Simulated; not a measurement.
# Hg6S4In4, r2SCAN: a self-consistent calculation at fixed positions

Program: an electronic-structure code (development build), plane waves with its own PAW datasets. The cell is a known structure type with other elements put in, then strained and with its atoms displaced. It was generated, and needn't be a real material.

## Input

Lengths are in Å, energies in eV and positions fractional. Keys for the starting density, mixing and convergence are left out.

```yaml
crystal:
  lattice:
    - [-4.567954, 4.256635, 4.408612]
    - [4.371129, -4.352139, 4.307292]
    - [4.585348, 4.369532, -4.504117]
  atoms:
    - { symbol: Hg, position: [0.22928, 0.550715, 0.268172] }
    - { symbol: Hg, position: [0.727456, 0.916465, 0.189293] }
    - { symbol: Hg, position: [0.298104, 0.238451, 0.531946] }
    - { symbol: Hg, position: [0.225787, 0.718682, 0.958711] }
    - { symbol: Hg, position: [0.573579, 0.346861, 0.281514] }
    - { symbol: Hg, position: [0.94812, 0.199999, 0.74691] }
    - { symbol: S, position: [0.534992, 0.525758, 0.54568] }
    - { symbol: S, position: [0.476376, 0.014159, 0.955381] }
    - { symbol: S, position: [0.937825, 0.505496, 0.999877] }
    - { symbol: S, position: [0.98943, 0.952459, 0.489376] }
    - { symbol: In, position: [6.9e-05, 0.998316, 0.994788] }
    - { symbol: In, position: [0.556302, 0.058232, 0.533531] }
    - { symbol: In, position: [0.451865, 0.489617, 0.01017] }
    - { symbol: In, position: [0.980938, 0.498583, 0.485502] }
kpoints:
  mp_grid: { grid: [3, 3, 3], shift: [0.0, 0.5, 0.5] }
magnetization:
  spin_polarized: false
scf:
  occupations: { method: fermi_dirac }
  lower_state_search: "off"
hamiltonian:
  pseudopotentials: { kind: paw }
  xc: r2scan
basis:
  ecutwfc: 500
```

## Result

- Free energy: -109030.9483 eV per cell, -7787.9249 eV per atom (its zero depends on the PAW datasets)
- Energy extrapolated to zero smearing: -109030.8374 eV per cell
- Valence electrons: 196
- k-points at the start of the run: 14
- Spin: not polarised

Electrons near each atom are the smooth valence density's integral over a sphere (radii in Å: Hg 1.40, S 1.32, In 1.40). The spheres may overlap, only waves up to 11 Å⁻¹ are summed, and the values aren't ionic charges.

| Atom | Electrons |
|---|---|
| Hg 1 | 18.78 |
| Hg 2 | 18.79 |
| Hg 3 | 18.84 |
| Hg 4 | 18.77 |
| Hg 5 | 18.94 |
| Hg 6 | 18.88 |
| S 7 | 5.55 |
| S 8 | 5.27 |
| S 9 | 5.47 |
| S 10 | 5.46 |
| In 11 | 11.34 |
| In 12 | 11.55 |
| In 13 | 11.54 |
| In 14 | 11.47 |

Long-wave Fourier components of the smooth valence density, as its integral over the cell times exp(-iG·r), in electrons:

| h k l | d, Å | Re | Im |
|---|---|---|---|
| 1 0 -1 | 6.385 | 0.81 | -28.9 |
| 0 0 1 | 6.220 | 0.84 | -22.1 |
| 1 -1 0 | 6.200 | 0.24 | 23.3 |
| 0 1 -1 | 6.196 | -10.6 | 19.6 |
| 0 1 0 | 6.107 | -9.17 | -19.8 |
| 1 0 0 | 6.062 | -0.96 | -16.3 |
| 1 -1 -1 | 4.475 | -1.89 | 18.9 |
| 1 1 -1 | 4.354 | -1.25 | -1.25 |
| 1 -1 1 | 4.312 | -6.07 | 10.9 |
| 1 0 -2 | 3.688 | -15.8 | -35.2 |
| 2 -1 -1 | 3.651 | -6.69 | 28.2 |
| 1 1 -2 | 3.648 | -18.2 | -24.2 |
| 0 1 -2 | 3.604 | 10.3 | 27.7 |
| 2 0 -1 | 3.589 | 19.0 | -23.8 |

This state isn't known to be the ground state.
